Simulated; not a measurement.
# BH4, PBE: a self-consistent calculation at fixed positions

Program: an electronic-structure code (development build), plane waves with its own PAW datasets. The system is an isolated atom, molecule or cluster in a periodic box.

## Input

Lengths are in Å, energies in eV and positions fractional. Keys for the starting density, mixing and convergence are left out.

```yaml
crystal:
  lattice:
    - [11.386782, 0.0, 0.0]
    - [0.0, 11.450283, 0.0]
    - [0.0, 0.0, 11.175522]
  atoms:
    - { symbol: B, position: [0.476273228, 0.499638258, 0.502386621] }
    - { symbol: H, position: [0.470799613, 0.423951344, 0.434374618] }
    - { symbol: H, position: [0.573684376, 0.529373094, 0.536365884] }
    - { symbol: H, position: [0.426315624, 0.481932343, 0.565625382] }
    - { symbol: H, position: [0.453267034, 0.576048656, 0.453219039] }
kpoints:
  mp_grid: { grid: [1, 1, 1], shift: [0.0, 0.0, 0.0] }
magnetization:
  spin_polarized: true
scf:
  occupations: { method: fermi_dirac, width: 0.0945 }
hamiltonian:
  pseudopotentials: { kind: paw }
  xc: pbe
basis:
  ecutwfc: 420
```

## Result

- Free energy: -214.6208 eV per cell, -42.9242 eV per atom (its zero depends on the PAW datasets)
- Energy extrapolated to zero smearing: -214.6170 eV per cell
- Valence electrons: 7
- k-points at the start of the run: 1
- Spin: collinear
- Total spin moment of the cell: about 1.0 μB

Electrons near each atom are the smooth valence density's integral over a sphere (radii in Å: B 1.15, H 0.66). The spheres may overlap, only waves up to 11 Å⁻¹ are summed, and the values aren't ionic charges. The spin moments are the program's own, from other spheres that don't overlap.

| Atom | Electrons | Spin moment, μB |
|---|---|---|
| B 1 | 4.01 | 0.03 |
| H 2 | 0.77 | 0.06 |
| H 3 | 0.69 | 0.12 |
| H 4 | 1.03 | 0.02 |
| H 5 | 0.80 | 0.11 |

Long-wave Fourier components of the smooth valence density, as its integral over the cell times exp(-iG·r), in electrons:

| h k l | d, Å | Re | Im |
|---|---|---|---|
| 0 1 0 | 11.450 | -6.50 | 0.03 |
| 1 0 0 | 11.387 | -6.45 | -0.91 |
| 0 0 1 | 11.175 | -6.47 | 0.00 |
| 1 1 0 | 8.074 | 5.87 | 0.82 |
| 1 -1 0 | 8.074 | 6.09 | 0.86 |
| 0 1 1 | 7.998 | 5.96 | -0.11 |
| 0 1 -1 | 7.998 | 6.06 | 0.01 |
| 1 0 1 | 7.976 | 5.91 | 0.87 |
| 1 0 -1 | 7.976 | 6.01 | 0.78 |
| 1 1 1 | 6.545 | -5.36 | -0.74 |
| 1 1 -1 | 6.545 | -5.52 | -0.69 |
| 1 -1 1 | 6.545 | -5.65 | -0.75 |
| 1 -1 -1 | 6.545 | -5.62 | -0.85 |
| 0 2 0 | 5.725 | 5.20 | -0.06 |

This state isn't known to be the ground state.
